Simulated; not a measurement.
# Sr6As8, PBE: a self-consistent calculation at fixed positions

Program: an electronic-structure code (development build), plane waves with its own PAW datasets. The cell is a known structure type with other elements put in, at an estimated volume. It was generated, and needn't be a real material.

## Input

Lengths are in Å, energies in eV and positions fractional. Keys for the starting density, mixing and convergence are left out.

```yaml
crystal:
  lattice:
    - [-7.304831, 0.0, 2.982721]
    - [0.0, 0.0, 5.965441]
    - [0.0, 8.874092, 2.982721]
  atoms:
    - { symbol: Sr, position: [0.0, 0.25, 0.0] }
    - { symbol: Sr, position: [0.5, 0.5, 0.5] }
    - { symbol: As, position: [0.8376, 0.8348, 0.001] }
    - { symbol: As, position: [0.1624, 0.6734, 0.999] }
    - { symbol: As, position: [0.6624, 0.9224, 0.501] }
    - { symbol: As, position: [0.3376, 0.0858, 0.499] }
    - { symbol: Sr, position: [0.5054, 0.1616, 0.164] }
    - { symbol: Sr, position: [0.4946, 0.831, 0.836] }
    - { symbol: Sr, position: [0.9946, 0.917, 0.664] }
    - { symbol: Sr, position: [0.0054, 0.5756, 0.336] }
    - { symbol: As, position: [0.316, 0.4301, 0.8462] }
    - { symbol: As, position: [0.684, 0.5923, 0.1538] }
    - { symbol: As, position: [0.184, 0.9961, 0.3462] }
    - { symbol: As, position: [0.816, 0.5263, 0.6538] }
kpoints:
  mp_grid: { grid: [3, 4, 2], shift: [0.0, 0.0, 0.0] }
magnetization:
  spin_polarized: false
scf:
  occupations: { method: fermi_dirac }
  lower_state_search: "off"
hamiltonian:
  pseudopotentials: { kind: paw }
  xc: pbe
basis:
  ecutwfc: 420
```

## Result

- Free energy: -60126.5936 eV per cell, -4294.7567 eV per atom (its zero depends on the PAW datasets)
- Energy extrapolated to zero smearing: -60126.5893 eV per cell
- Valence electrons: 180
- k-points at the start of the run: 14
- Spin: not polarised

Electrons near each atom are the smooth valence density's integral over a sphere (radii in Å: Sr 1.40, As 1.40). The spheres may overlap, only waves up to 11 Å⁻¹ are summed, and the values aren't ionic charges.

| Atom | Electrons |
|---|---|
| Sr 1 | 8.07 |
| Sr 2 | 8.06 |
| As 3 | 14.35 |
| As 4 | 14.36 |
| As 5 | 14.35 |
| As 6 | 14.35 |
| Sr 7 | 8.07 |
| Sr 8 | 8.07 |
| Sr 9 | 8.07 |
| Sr 10 | 8.07 |
| As 11 | 14.25 |
| As 12 | 14.25 |
| As 13 | 14.25 |
| As 14 | 14.25 |

Long-wave Fourier components of the smooth valence density, as its integral over the cell times exp(-iG·r), in electrons:

| h k l | d, Å | Re | Im |
|---|---|---|---|
| 1 0 1 | 5.640 | 14.9 | 0.00 |
| 1 0 -1 | 5.640 | 14.9 | 0.00 |
| 1 1 0 | 5.273 | -26.0 | 0.50 |
| 0 1 0 | 5.273 | 0.50 | 26.0 |
| 0 1 1 | 5.273 | -26.0 | 0.50 |
| 1 1 1 | 5.273 | 0.50 | 26.0 |
| 0 0 2 | 4.437 | 32.4 | 0.00 |
| 0 1 2 | 4.037 | 22.8 | 21.1 |
| 0 1 -1 | 4.037 | -21.2 | 22.8 |
| 1 1 2 | 4.037 | -21.1 | 22.8 |
| 1 1 -1 | 4.037 | 22.8 | 21.2 |
| 1 0 2 | 3.792 | 40.7 | 0.00 |
| 1 0 -2 | 3.792 | -40.7 | 0.00 |
| 2 1 0 | 3.690 | 20.5 | -18.2 |

This state isn't known to be the ground state.
